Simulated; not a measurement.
# HoC2Co, PBEsol: a self-consistent calculation at fixed positions

Program: an electronic-structure code (development build), plane waves with its own PAW datasets. The cell is a known structure type with other elements put in, at an estimated volume. It was generated, and needn't be a real material.

## Input

Lengths are in Å, energies in eV and positions fractional. Keys for the starting density, mixing and convergence are left out.

```yaml
crystal:
  lattice:
    - [-3.58294032, 0.0, 0.0]
    - [0.0, -2.26455554, 3.03521001]
    - [0.0, 2.26455554, 3.03521001]
  atoms:
    - { symbol: Ho, position: [0.0, 0.0, 0.0], spin: 4, spin_axis: [0.0, 0.598, 0.8015] }
    - { symbol: C, position: [0.5, 0.145, 0.453] }
    - { symbol: C, position: [0.5, 0.453, 0.145] }
    - { symbol: Co, position: [0.5, 0.622, 0.622], spin: -3, spin_axis: [0.0, 0.598, 0.8015] }
kpoints:
  mp_grid: { grid: [5, 5, 5], shift: [0.5, 0.0, 0.0] }
magnetization:
  noncollinear: true
  spin_orbit: false
scf:
  occupations: { method: gaussian, width: 0.2535 }
hamiltonian:
  pseudopotentials: { kind: paw }
  xc: pbesol
basis:
  ecutwfc: 420
```

## Result

- Free energy: -16795.5422 eV per cell, -4198.8856 eV per atom (its zero depends on the PAW datasets)
- Energy extrapolated to zero smearing: -16795.4695 eV per cell
- Valence electrons: 46
- k-points at the start of the run: 125 (the crystal's symmetry wasn't imposed)
- Spin: spinor wavefunctions
- Total spin moment of the cell: about (0.0, 2.3, 3.1) μB

Electrons near each atom are the smooth valence density's integral over a sphere (radii in Å: Ho 1.40, C 1.06, Co 1.39). The spheres may overlap, only waves up to 11 Å⁻¹ are summed, and the values aren't ionic charges. The spin moments are the program's own, under a smooth weight round each atom that overlaps its neighbours', so an atom can show some of a neighbour's spin and they needn't add up to the total.

| Atom | Electrons | Spin moment (x, y, z), μB |
|---|---|---|
| Ho 1 | 18.92 | 0.00, 2.13, 2.85 |
| C 2 | 4.17 | 0.00, 0.01, 0.02 |
| C 3 | 4.17 | 0.00, 0.01, 0.02 |
| Co 4 | 17.46 | 0.00, 0.12, 0.16 |

Long-wave Fourier components of the smooth valence density, as its integral over the cell times exp(-iG·r), in electrons:

| h k l | d, Å | Re | Im |
|---|---|---|---|
| 0 0 1 | 3.630 | 4.34 | 6.61 |
| 0 1 0 | 3.630 | 4.34 | 6.61 |
| 1 0 0 | 3.583 | -4.08 | 0.00 |
| 0 1 1 | 3.035 | 10.2 | -10.0 |
| 1 0 1 | 2.550 | 20.8 | -5.91 |
| 1 0 -1 | 2.550 | 20.8 | 5.91 |
| 1 1 0 | 2.550 | 20.8 | -5.91 |
| 1 -1 0 | 2.550 | 20.8 | 5.91 |
| 1 1 1 | 2.316 | 13.2 | 8.84 |
| 1 -1 -1 | 2.316 | 13.2 | -8.84 |
| 0 1 -1 | 2.265 | 20.1 | 0.00 |
| 1 1 -1 | 1.914 | 0.49 | 0.00 |
| 1 -1 1 | 1.914 | 0.49 | 0.00 |
| 0 1 2 | 1.847 | 15.2 | 7.26 |

This state isn't known to be the ground state. An open f shell has many self-consistent states, and a run often ends in a higher one.
